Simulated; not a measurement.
# Be12Li4P4Mg4N8, a composed functional: a self-consistent calculation at fixed positions

Program: an electronic-structure code (development build), plane waves with its own PAW datasets. The cell is a stack of two films. It was generated, and needn't be a real material.

## Input

Lengths are in Å, energies in eV and positions fractional. Keys for the starting density, mixing and convergence are left out.

```yaml
crystal:
  lattice:
    - [3.325535, -0.000269, 0.004731]
    - [0.000455, -5.623033, -0.0005]
    - [0.025636, 0.001602, 18.006028]
  atoms:
    - { symbol: Be, position: [0.643443, 0.82828, 0.061132] }
    - { symbol: Be, position: [0.660047, 0.813329, 0.304596] }
    - { symbol: Be, position: [0.172453, 0.79751, 0.189041] }
    - { symbol: Be, position: [0.149682, 0.80981, 0.426034] }
    - { symbol: Li, position: [0.141661, 0.462613, 0.059952] }
    - { symbol: Li, position: [0.197834, 0.454663, 0.30257] }
    - { symbol: Li, position: [0.652686, 0.162319, 0.187331] }
    - { symbol: Li, position: [0.660267, 0.154927, 0.422901] }
    - { symbol: P, position: [0.142608, 0.017521, 0.05613] }
    - { symbol: P, position: [0.143902, 0.042727, 0.305551] }
    - { symbol: P, position: [0.683963, 0.593638, 0.189369] }
    - { symbol: P, position: [0.671016, 0.588258, 0.418533] }
    - { symbol: Mg, position: [0.873527, 0.635746, 0.598043] }
    - { symbol: Mg, position: [0.370067, 0.619059, 0.717063] }
    - { symbol: Mg, position: [0.936491, 0.642155, 0.833335] }
    - { symbol: Mg, position: [0.369225, 0.616635, 0.949855] }
    - { symbol: "N", position: [0.90291, 0.891116, 0.526783] }
    - { symbol: "N", position: [0.407861, 0.903381, 0.641004] }
    - { symbol: "N", position: [0.896257, 0.890756, 0.749112] }
    - { symbol: "N", position: [0.412569, 0.888297, 0.879633] }
    - { symbol: "N", position: [0.355017, 0.332025, 0.56394] }
    - { symbol: "N", position: [0.839423, 0.337308, 0.677819] }
    - { symbol: "N", position: [0.372112, 0.351561, 0.793917] }
    - { symbol: "N", position: [0.905613, 0.354479, 0.910682] }
    - { symbol: Be, position: [0.899314, 0.227658, 0.521923] }
    - { symbol: Be, position: [0.376199, 0.241428, 0.63393] }
    - { symbol: Be, position: [0.895523, 0.257914, 0.749369] }
    - { symbol: Be, position: [0.344526, 0.236048, 0.87398] }
    - { symbol: Be, position: [0.418565, 0.002196, 0.552878] }
    - { symbol: Be, position: [0.912658, 0.978627, 0.669664] }
    - { symbol: Be, position: [0.36331, 0.997478, 0.78624] }
    - { symbol: Be, position: [0.894825, 0.967819, 0.910376] }
kpoints:
  mp_grid: { grid: [5, 3, 1], shift: [0.5, 0.5, 0.5] }
magnetization:
  spin_polarized: false
scf:
  occupations: { method: fermi_dirac }
  lower_state_search: "off"
hamiltonian:
  pseudopotentials: { kind: paw }
  xc: { exchange: r2scan, correlation: pbe }
basis:
  ecutwfc: 500
```

## Result

- Free energy: -15774.3943 eV per cell, -492.9498 eV per atom (its zero depends on the PAW datasets)
- Energy extrapolated to zero smearing: -15774.3202 eV per cell
- Valence electrons: 136
- k-points at the start of the run: 8
- Spin: not polarised

Electrons near each atom are the smooth valence density's integral over a sphere (radii in Å: Be 1.31, Li 1.40, P 1.39, Mg 1.40, N 1.02). The spheres may overlap, only waves up to 11 Å⁻¹ are summed, and the values aren't ionic charges.

| Atom | Electrons |
|---|---|
| Be 1 | 2.41 |
| Be 2 | 2.20 |
| Be 3 | 2.25 |
| Be 4 | 2.20 |
| Li 5 | 2.68 |
| Li 6 | 2.87 |
| Li 7 | 2.69 |
| Li 8 | 2.92 |
| P 9 | 4.74 |
| P 10 | 4.76 |
| P 11 | 4.83 |
| P 12 | 4.67 |
| Mg 13 | 9.47 |
| Mg 14 | 9.58 |
| Mg 15 | 9.60 |
| Mg 16 | 9.39 |
| N 17 | 4.96 |
| N 18 | 5.16 |
| N 19 | 5.17 |
| N 20 | 5.09 |
| N 21 | 5.17 |
| N 22 | 5.23 |
| N 23 | 5.11 |
| N 24 | 4.86 |
| Be 25 | 2.39 |
| Be 26 | 4.27 |
| Be 27 | 4.01 |
| Be 28 | 3.39 |
| Be 29 | 3.41 |
| Be 30 | 3.84 |
| Be 31 | 2.84 |
| Be 32 | 2.32 |

Long-wave Fourier components of the smooth valence density, as its integral over the cell times exp(-iG·r), in electrons:

| h k l | d, Å | Re | Im |
|---|---|---|---|
| 0 0 1 | 18.006 | -3.07 | 37.7 |
| 0 0 2 | 9.003 | -7.65 | -0.78 |
| 0 0 3 | 6.002 | 1.11 | 11.4 |
| 0 1 0 | 5.623 | -13.4 | 18.7 |
| 0 1 -1 | 5.368 | 4.35 | 12.9 |
| 0 1 1 | 5.367 | -14.3 | -8.17 |
| 0 1 -2 | 4.770 | 3.26 | 2.15 |
| 0 1 2 | 4.769 | 1.39 | -3.74 |
| 0 0 4 | 4.502 | -5.66 | -0.42 |
| 0 1 -3 | 4.104 | 0.59 | 4.23 |
| 0 1 3 | 4.103 | -4.32 | -3.96 |
| 0 0 5 | 3.601 | 0.26 | 4.10 |
| 0 1 -4 | 3.514 | 3.71 | 4.31 |
| 0 1 4 | 3.514 | -0.03 | -7.03 |

This state isn't known to be the ground state.
